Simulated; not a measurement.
# Na2Au2O4, a composed functional: a self-consistent calculation at fixed positions

Program: an electronic-structure code (development build), plane waves with its own PAW datasets. The cell is strained, with displaced atoms. It was generated, and needn't be a real material.

## Input

Lengths are in Å, energies in eV and positions fractional. Keys for the starting density, mixing and convergence are left out.

```yaml
crystal:
  lattice:
    - [3.985706, -0.032226, -0.013309]
    - [2.039894, -5.730221, -0.025664]
    - [0.019422, -0.019004, -5.745213]
  atoms:
    - { symbol: Na, position: [0.322233, 0.381244, 0.74078] }
    - { symbol: Na, position: [0.675065, 0.647303, 0.245394] }
    - { symbol: Au, position: [0.966076, 0.042904, 0.748532] }
    - { symbol: Au, position: [0.031784, 0.968193, 0.247246] }
    - { symbol: O, position: [0.114901, 0.759537, 0.99409] }
    - { symbol: O, position: [0.899984, 0.225674, 0.51852] }
    - { symbol: O, position: [0.870919, 0.245537, 0.995525] }
    - { symbol: O, position: [0.118231, 0.767094, 0.51347] }
kpoints:
  mp_grid: { grid: [3, 2, 2], shift: [0, 0, 0] }
magnetization:
  spin_polarized: false
scf:
  occupations: { method: fermi_dirac, width: 0.0298 }
hamiltonian:
  pseudopotentials: { kind: paw }
  xc: { preset: r2scan0, exx: 0.132 }
basis:
  ecutwfc: 500
```

## Result

The hybrid ran on the mesh above. Its free energy and density were then corrected to a 5×3×3 mesh, by adding the change that an r2SCAN run showed between the two meshes.

- Free energy: -31566.7535 eV per cell, -3945.8442 eV per atom (its zero depends on the PAW datasets)
- Valence electrons: 80
- k-points at the start of the run: 8
- Spin: not polarised

Electrons near each atom are the smooth valence density's integral over a sphere (radii in Å: Na 1.40, Au 1.40, O 0.95). The spheres may overlap, only waves up to 11 Å⁻¹ are summed, and the values aren't ionic charges.

| Atom | Electrons |
|---|---|
| Na 1 | 8.29 |
| Na 2 | 8.29 |
| Au 3 | 19.04 |
| Au 4 | 18.36 |
| O 5 | 5.70 |
| O 6 | 5.93 |
| O 7 | 5.73 |
| O 8 | 5.70 |

Long-wave Fourier components of the smooth valence density, as its integral over the cell times exp(-iG·r), in electrons:

| h k l | d, Å | Re | Im |
|---|---|---|---|
| 0 0 1 | 5.745 | 0.00 | 1.49 |
| 0 1 0 | 5.713 | 22.8 | -0.07 |
| 0 1 1 | 4.064 | 17.0 | -0.57 |
| 0 1 -1 | 4.038 | -18.2 | 1.55 |
| 1 1 0 | 3.782 | 36.6 | -0.36 |
| 1 0 0 | 3.744 | 35.0 | -0.01 |
| 1 1 1 | 3.171 | -11.7 | 1.74 |
| 1 1 -1 | 3.147 | 11.9 | -1.98 |
| 1 0 1 | 3.143 | 6.86 | 2.13 |
| 1 0 -1 | 3.131 | -7.43 | 0.19 |
| 0 0 2 | 2.873 | -18.0 | -2.92 |
| 0 2 0 | 2.857 | 1.28 | -1.24 |
| 1 2 0 | 2.776 | 22.1 | -3.38 |
| 1 -1 0 | 2.731 | 21.3 | 2.03 |

This state isn't known to be the ground state.
